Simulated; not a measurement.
# O2SrMn, a composed functional: a self-consistent calculation at fixed positions

Program: an electronic-structure code (development build), plane waves with its own PAW datasets. The cell is a known structure type with other elements put in, then strained and with its atoms displaced. It was generated, and needn't be a real material.

## Input

Lengths are in Å, energies in eV and positions fractional. Keys for the starting density, mixing and convergence are left out.

```yaml
crystal:
  lattice:
    - [0.004998, 3.004637, -0.005332]
    - [2.936673, -1.497398, 0.011399]
    - [-0.608873, 1.511232, -5.667705]
  atoms:
    - { symbol: O, position: [0.289477, 0.763504, 0.191008] }
    - { symbol: O, position: [0.703188, 0.224952, 0.802579] }
    - { symbol: Sr, position: [0.508264, 0.493799, 0.498049] }
    - { symbol: Mn, position: [0.997804, 0.989172, 0.989464], spin: 4.5 }
kpoints:
  mp_grid: { grid: [4, 4, 2], shift: [0, 0, 0] }
magnetization:
  spin_polarized: true
scf:
  occupations: { method: gaussian, width: 0.0273 }
hamiltonian:
  pseudopotentials: { kind: paw }
  xc:
    exchange: hjs_pbesol
    correlation: pbesol
    exx: { coeff: 0.169, omega: 0.167 }
basis:
  ecutwfc: 420
```

## Result

The hybrid ran on the mesh above. Its free energy and density were then corrected to a 7×6×3 mesh, by adding the change that a PBEsol run showed between the two meshes.

- Free energy: -8504.4818 eV per cell, -2126.1204 eV per atom (its zero depends on the PAW datasets)
- Valence electrons: 37
- k-points at the start of the run: 20
- Spin: collinear
- Total spin moment of the cell: about 4.8 μB

Electrons near each atom are the smooth valence density's integral over a sphere (radii in Å: O 0.95, Sr 1.40, Mn 1.40). The spheres may overlap, only waves up to 11 Å⁻¹ are summed, and the values aren't ionic charges. The spin moments are the program's own, from other spheres that don't overlap.

| Atom | Electrons | Spin moment, μB |
|---|---|---|
| O 1 | 5.71 | 0.11 |
| O 2 | 5.74 | 0.11 |
| Sr 3 | 8.27 | 0.00 |
| Mn 4 | 14.63 | 3.89 |

Long-wave Fourier components of the smooth valence density, as its integral over the cell times exp(-iG·r), in electrons:

| h k l | d, Å | Re | Im |
|---|---|---|---|
| 0 0 1 | 5.663 | 9.43 | 0.84 |
| 0 1 0 | 2.921 | 6.73 | 0.56 |
| 0 0 2 | 2.832 | 7.43 | 1.15 |
| 0 1 -1 | 2.721 | 6.27 | 0.00 |
| 1 0 0 | 2.632 | 3.40 | 0.29 |
| 1 -1 1 | 2.628 | 3.98 | 0.41 |
| 1 0 1 | 2.577 | 5.09 | 0.25 |
| 1 -1 0 | 2.566 | 5.13 | -0.75 |
| 0 1 1 | 2.487 | 20.4 | 1.85 |
| 1 -1 2 | 2.236 | 17.4 | 0.62 |
| 1 0 -1 | 2.234 | 17.1 | -0.61 |
| 0 1 -2 | 2.155 | 0.56 | -0.55 |
| 1 0 2 | 2.136 | 2.63 | 1.08 |
| 1 -1 -1 | 2.126 | 2.26 | -0.59 |

This state isn't known to be the ground state.
